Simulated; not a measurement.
# Mo4O16Ag8, r2SCAN: a self-consistent calculation at fixed positions

Program: an electronic-structure code (development build), plane waves with its own PAW datasets. The cell is a slab in vacuum. It was generated, and needn't be a real material.

## Input

Lengths are in Å, energies in eV and positions fractional. Keys for the starting density, mixing and convergence are left out.

```yaml
crystal:
  lattice:
    - [6.517078, 0.0, 0.0]
    - [3.342544, 5.871498, 0.0]
    - [0.0, 0.0, 20.191623]
  atoms:
    - { symbol: Mo, position: [0.063257, 0.083288, 0.075736] }
    - { symbol: Mo, position: [0.391407, 0.393011, 0.34015] }
    - { symbol: Mo, position: [0.421945, 0.409238, 0.13483] }
    - { symbol: Mo, position: [0.725833, 0.773282, 0.406362] }
    - { symbol: O, position: [0.550156, 0.604353, 0.173224] }
    - { symbol: O, position: [0.871706, 0.966093, 0.441826] }
    - { symbol: O, position: [0.392843, 0.937954, 0.040927] }
    - { symbol: O, position: [0.732252, 0.271537, 0.300554] }
    - { symbol: O, position: [0.407311, 0.419571, 0.028403] }
    - { symbol: O, position: [0.71076, 0.759374, 0.305894] }
    - { symbol: O, position: [0.9337, 0.425973, 0.028232] }
    - { symbol: O, position: [0.227547, 0.748247, 0.306764] }
    - { symbol: O, position: [0.079544, 0.580935, 0.167185] }
    - { symbol: O, position: [0.396241, 0.901322, 0.435255] }
    - { symbol: O, position: [0.913504, 0.93113, 0.031595] }
    - { symbol: O, position: [0.230231, 0.234417, 0.30661] }
    - { symbol: O, position: [0.578501, 0.084775, 0.171552] }
    - { symbol: O, position: [0.863936, 0.425898, 0.442543] }
    - { symbol: O, position: [0.059887, 0.072914, 0.170002] }
    - { symbol: O, position: [0.377185, 0.405, 0.440647] }
    - { symbol: Ag, position: [0.403328, 0.906946, 0.232326] }
    - { symbol: Ag, position: [0.725983, 0.243333, 0.510604] }
    - { symbol: Ag, position: [0.730467, 0.787694, 0.09846] }
    - { symbol: Ag, position: [0.060653, 0.087678, 0.379634] }
    - { symbol: Ag, position: [0.897443, 0.401925, 0.243083] }
    - { symbol: Ag, position: [0.226454, 0.758367, 0.510992] }
    - { symbol: Ag, position: [0.897557, 0.903845, 0.242401] }
    - { symbol: Ag, position: [0.217681, 0.249538, 0.502833] }
kpoints:
  mp_grid: { grid: [3, 3, 1], shift: [0.0, 0.5, 0.0] }
magnetization:
  spin_polarized: false
scf:
  occupations: { method: gaussian, width: 0.0174 }
  lower_state_search: "off"
hamiltonian:
  pseudopotentials: { kind: paw }
  xc: r2scan
basis:
  ecutwfc: 500
```

## Result

- Free energy: -89770.6350 eV per cell, -3206.0941 eV per atom (its zero depends on the PAW datasets)
- Energy extrapolated to zero smearing: -89770.6328 eV per cell
- Valence electrons: 304
- k-points at the start of the run: 5
- Spin: not polarised

Electrons near each atom are the smooth valence density's integral over a sphere (radii in Å: Mo 1.40, O 0.95, Ag 1.40). The spheres may overlap, only waves up to 11 Å⁻¹ are summed, and the values aren't ionic charges.

| Atom | Electrons |
|---|---|
| Mo 1 | 12.60 |
| Mo 2 | 12.37 |
| Mo 3 | 12.31 |
| Mo 4 | 12.39 |
| O 5 | 5.57 |
| O 6 | 5.59 |
| O 7 | 5.47 |
| O 8 | 5.55 |
| O 9 | 5.29 |
| O 10 | 5.54 |
| O 11 | 5.32 |
| O 12 | 5.47 |
| O 13 | 5.51 |
| O 14 | 5.59 |
| O 15 | 5.49 |
| O 16 | 5.59 |
| O 17 | 5.57 |
| O 18 | 5.51 |
| O 19 | 5.64 |
| O 20 | 5.57 |
| Ag 21 | 17.96 |
| Ag 22 | 17.92 |
| Ag 23 | 17.79 |
| Ag 24 | 17.99 |
| Ag 25 | 17.96 |
| Ag 26 | 17.81 |
| Ag 27 | 17.92 |
| Ag 28 | 17.89 |

Long-wave Fourier components of the smooth valence density, as the integral over the cell of the density times exp(-iG·r), in electrons:

| h k l | d, Å | Re | Im |
|---|---|---|---|
| 0 0 1 | 20.192 | -43.6 | -170 |
| 0 0 2 | 10.096 | 20.7 | -9.24 |
| 0 0 3 | 6.731 | -43.3 | -23.4 |
| 0 1 0 | 5.872 | 28.2 | -8.87 |
| 1 1 0 | 5.733 | 9.33 | -14.8 |
| 1 0 0 | 5.664 | 19.0 | -2.07 |
| 0 1 1 | 5.638 | 4.93 | 5.36 |
| 0 1 -1 | 5.638 | -7.66 | 41.4 |
| 1 1 1 | 5.515 | -33.8 | 9.19 |
| 1 1 -1 | 5.515 | -8.44 | -3.31 |
| 1 0 1 | 5.453 | 3.90 | 8.88 |
| 1 0 -1 | 5.453 | -15.6 | 28.9 |
| 0 1 2 | 5.076 | 12.6 | -16.5 |
| 0 1 -2 | 5.076 | -11.5 | -19.0 |

This state isn't known to be the ground state.
